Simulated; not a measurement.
# PdTiSn, LDA with spin-orbit coupling: a self-consistent calculation at fixed positions

Program: an electronic-structure code (development build), plane waves with its own PAW datasets. The cell is a crystal's, with a point defect. It was generated, and needn't be a real material.

## Input

Lengths are in Å, energies in eV and positions fractional. Keys for the starting density, mixing and convergence are left out.

```yaml
crystal:
  lattice:
    - [0.033705, 3.051165, 3.037798]
    - [3.051359, 0.021054, 3.050449]
    - [3.023081, 3.035538, 0.049332]
  atoms:
    - { symbol: Pd, position: [0.013471, 0.971107, 0.022189], spin: 1, spin_axis: [0.7056, 0.70851, 0.01151] }
    - { symbol: Ti, position: [0.235541, 0.267286, 0.273213], spin: 1, spin_axis: [0.7056, 0.70851, 0.01151] }
    - { symbol: Sn, position: [0.505778, 0.493062, 0.488311] }
kpoints:
  mp_grid: { grid: [5, 5, 5], shift: [0.0, 0.0, 0.5] }
magnetization:
  noncollinear: true
  spin_orbit: true
scf:
  occupations: { method: fermi_dirac, width: 0.0255 }
hamiltonian:
  pseudopotentials: { kind: paw_fr }
  xc: lda
basis:
  ecutwfc: 420
```

## Result

- Free energy: -15178.7269 eV per cell, -5059.5756 eV per atom (its zero depends on the PAW datasets)
- Energy extrapolated to zero smearing: -15178.7251 eV per cell
- Valence electrons: 44
- k-points at the start of the run: 125
- Spin: spinor wavefunctions, with every site's spin moment under 0.01 μB

Electrons near each atom are the smooth valence density's integral over a sphere (radii in Å: Pd 1.40, Ti 1.40, Sn 1.40). The spheres may overlap, only waves up to 11 Å⁻¹ are summed, and the values aren't ionic charges.

| Atom | Electrons |
|---|---|
| Pd 1 | 17.43 |
| Ti 2 | 11.29 |
| Sn 3 | 12.59 |

Long-wave Fourier components of the smooth valence density, as the integral over the cell of the density times exp(-iG·r), in electrons:

| h k l | d, Å | Re | Im |
|---|---|---|---|
| 1 1 1 | 3.532 | 5.11 | 6.77 |
| 0 1 0 | 3.500 | 2.62 | -6.14 |
| 1 0 0 | 3.480 | 4.43 | -8.82 |
| 0 0 1 | 3.456 | 2.43 | -10.4 |
| 1 0 1 | 3.033 | 12.3 | -1.91 |
| 0 1 1 | 3.020 | 12.7 | 3.34 |
| 1 1 0 | 3.019 | 12.5 | 1.33 |
| 1 2 1 | 2.157 | 18.9 | 0.43 |
| 2 1 1 | 2.153 | 19.1 | -1.17 |
| 1 1 2 | 2.142 | 18.6 | -2.19 |
| 1 -1 0 | 2.138 | 18.6 | -1.55 |
| 0 1 -1 | 2.127 | 18.5 | 2.56 |
| 1 0 -1 | 2.113 | 18.5 | 1.03 |
| 2 2 1 | 1.838 | 1.06 | -4.23 |

This state isn't known to be the ground state.
